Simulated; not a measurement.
# Cu2O8Ag4, a composed functional: a self-consistent calculation at fixed positions

Program: an electronic-structure code (development build), plane waves with its own PAW datasets. The cell is a known structure type with other elements put in, at an estimated volume. It was generated, and needn't be a real material.

## Input

Lengths are in Å, energies in eV and positions fractional. Keys for the starting density, mixing and convergence are left out.

```yaml
crystal:
  lattice:
    - [0.0, 4.55630586, 4.55630586]
    - [4.55630586, 0.0, 4.55630586]
    - [4.55630586, 4.55630586, 0.0]
  atoms:
    - { symbol: Cu, position: [0.0, 0.0, 0.0] }
    - { symbol: Cu, position: [0.25, 0.25, 0.25] }
    - { symbol: O, position: [0.375, 0.375, 0.375] }
    - { symbol: O, position: [0.375, 0.875, 0.875] }
    - { symbol: O, position: [0.375, 0.375, 0.875] }
    - { symbol: O, position: [0.875, 0.375, 0.875] }
    - { symbol: O, position: [0.875, 0.375, 0.375] }
    - { symbol: O, position: [0.875, 0.875, 0.875] }
    - { symbol: O, position: [0.375, 0.875, 0.375] }
    - { symbol: O, position: [0.875, 0.875, 0.375] }
    - { symbol: Ag, position: [0.125, 0.625, 0.625] }
    - { symbol: Ag, position: [0.625, 0.625, 0.125] }
    - { symbol: Ag, position: [0.625, 0.125, 0.625] }
    - { symbol: Ag, position: [0.625, 0.625, 0.625] }
kpoints:
  mp_grid: { grid: [4, 4, 4], shift: [0.0, 0.0, 0.0] }
magnetization:
  spin_polarized: false
scf:
  occupations: { method: fermi_dirac, width: 0.0781 }
  lower_state_search: "off"
hamiltonian:
  pseudopotentials: { kind: paw }
  xc: { exchange: { rpbe: 0.42, rpw86: 0.58 }, correlation: pbesol }
basis:
  ecutwfc: 420
```

## Result

- Free energy: -48379.7943 eV per cell, -3455.6996 eV per atom (its zero depends on the PAW datasets)
- Energy extrapolated to zero smearing: -48379.6236 eV per cell
- Valence electrons: 162
- k-points at the start of the run: 8
- Spin: not polarised

Electrons near each atom are the smooth valence density's integral over a sphere (radii in Å: Cu 1.40, O 0.95, Ag 1.40). The spheres may overlap, only waves up to 11 Å⁻¹ are summed, and the values aren't ionic charges.

| Atom | Electrons |
|---|---|
| Cu 1 | 18.74 |
| Cu 2 | 18.74 |
| O 3 | 5.48 |
| O 4 | 5.48 |
| O 5 | 5.48 |
| O 6 | 5.48 |
| O 7 | 5.48 |
| O 8 | 5.48 |
| O 9 | 5.48 |
| O 10 | 5.48 |
| Ag 11 | 17.98 |
| Ag 12 | 17.98 |
| Ag 13 | 17.98 |
| Ag 14 | 17.98 |

Long-wave Fourier components of the smooth valence density, as its integral over the cell times exp(-iG·r), in electrons:

| h k l | d, Å | Re | Im |
|---|---|---|---|
| 0 0 1 | 5.261 | -5.93 | 5.93 |
| 0 1 0 | 5.261 | -5.93 | 5.93 |
| 1 0 0 | 5.261 | -5.93 | 5.93 |
| 1 1 1 | 5.261 | -5.93 | -5.93 |
| 0 1 -1 | 3.222 | 29.6 | 0.00 |
| 1 0 -1 | 3.222 | 29.6 | 0.00 |
| 1 1 2 | 3.222 | 29.6 | 0.00 |
| 1 -1 0 | 3.222 | 29.6 | 0.00 |
| 1 2 1 | 3.222 | 29.6 | 0.00 |
| 2 1 1 | 3.222 | 29.6 | 0.00 |
| 1 1 -1 | 2.748 | 30.4 | -30.4 |
| 1 2 0 | 2.748 | 30.4 | 30.4 |
| 2 1 0 | 2.748 | 30.4 | 30.4 |
| 2 2 1 | 2.748 | 30.4 | -30.4 |

This state isn't known to be the ground state.
